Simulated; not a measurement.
# Se2CuSc, PBE: a self-consistent calculation at fixed positions

Program: an electronic-structure code (development build), plane waves with its own PAW datasets. The cell is a known structure type with other elements put in, then strained and with its atoms displaced. It was generated, and needn't be a real material.

## Input

Lengths are in Å, energies in eV and positions fractional. Keys for the starting density, mixing and convergence are left out.

```yaml
crystal:
  lattice:
    - [1.940457, 3.334727, -0.009417]
    - [-1.895052, 3.308512, -0.15967]
    - [0.245425, -0.159458, 6.611648]
  atoms:
    - { symbol: Se, position: [0.341856, 0.324093, 0.77429] }
    - { symbol: Se, position: [0.675845, 0.65617, 0.252772] }
    - { symbol: Cu, position: [0.347407, 0.321314, 0.411262] }
    - { symbol: Sc, position: [0.005329, 0.982991, 0.997678] }
kpoints:
  mp_grid: { grid: [5, 6, 3], shift: [0.5, 0.5, 0.5] }
magnetization:
  spin_polarized: false
scf:
  occupations: { method: fermi_dirac }
  lower_state_search: "off"
hamiltonian:
  pseudopotentials: { kind: paw }
  xc: pbe
basis:
  ecutwfc: 420
```

## Result

- Free energy: -19703.3440 eV per cell, -4925.8360 eV per atom (its zero depends on the PAW datasets)
- Energy extrapolated to zero smearing: -19703.3426 eV per cell
- Valence electrons: 62
- k-points at the start of the run: 45
- Spin: not polarised

Electrons near each atom are the smooth valence density's integral over a sphere (radii in Å: Se 1.40, Cu 1.40, Sc 1.40). The spheres may overlap, only waves up to 11 Å⁻¹ are summed, and the values aren't ionic charges.

| Atom | Electrons |
|---|---|
| Se 1 | 15.19 |
| Se 2 | 15.26 |
| Cu 3 | 18.57 |
| Sc 4 | 9.54 |

Long-wave Fourier components of the smooth valence density, as the integral over the cell of the density times exp(-iG·r), in electrons:

| h k l | d, Å | Re | Im |
|---|---|---|---|
| 0 0 1 | 6.591 | -3.69 | -9.38 |
| 1 0 0 | 3.339 | -13.5 | -12.0 |
| 1 1 0 | 3.318 | -12.2 | 13.7 |
| 0 0 2 | 3.295 | -9.15 | 17.7 |
| 0 1 0 | 3.292 | -11.5 | -13.6 |
| 0 1 -1 | 3.058 | -0.87 | 5.55 |
| 1 0 1 | 3.030 | 25.2 | 11.9 |
| 1 1 -1 | 3.026 | 23.8 | -12.6 |
| 1 0 -1 | 2.930 | 0.10 | 4.73 |
| 1 1 1 | 2.906 | -0.47 | -4.83 |
| 0 1 1 | 2.843 | 21.7 | 14.4 |
| 0 1 -2 | 2.443 | -1.00 | 1.94 |
| 1 1 -2 | 2.399 | 23.7 | 12.8 |
| 1 0 2 | 2.396 | 22.4 | -13.9 |

This state isn't known to be the ground state.
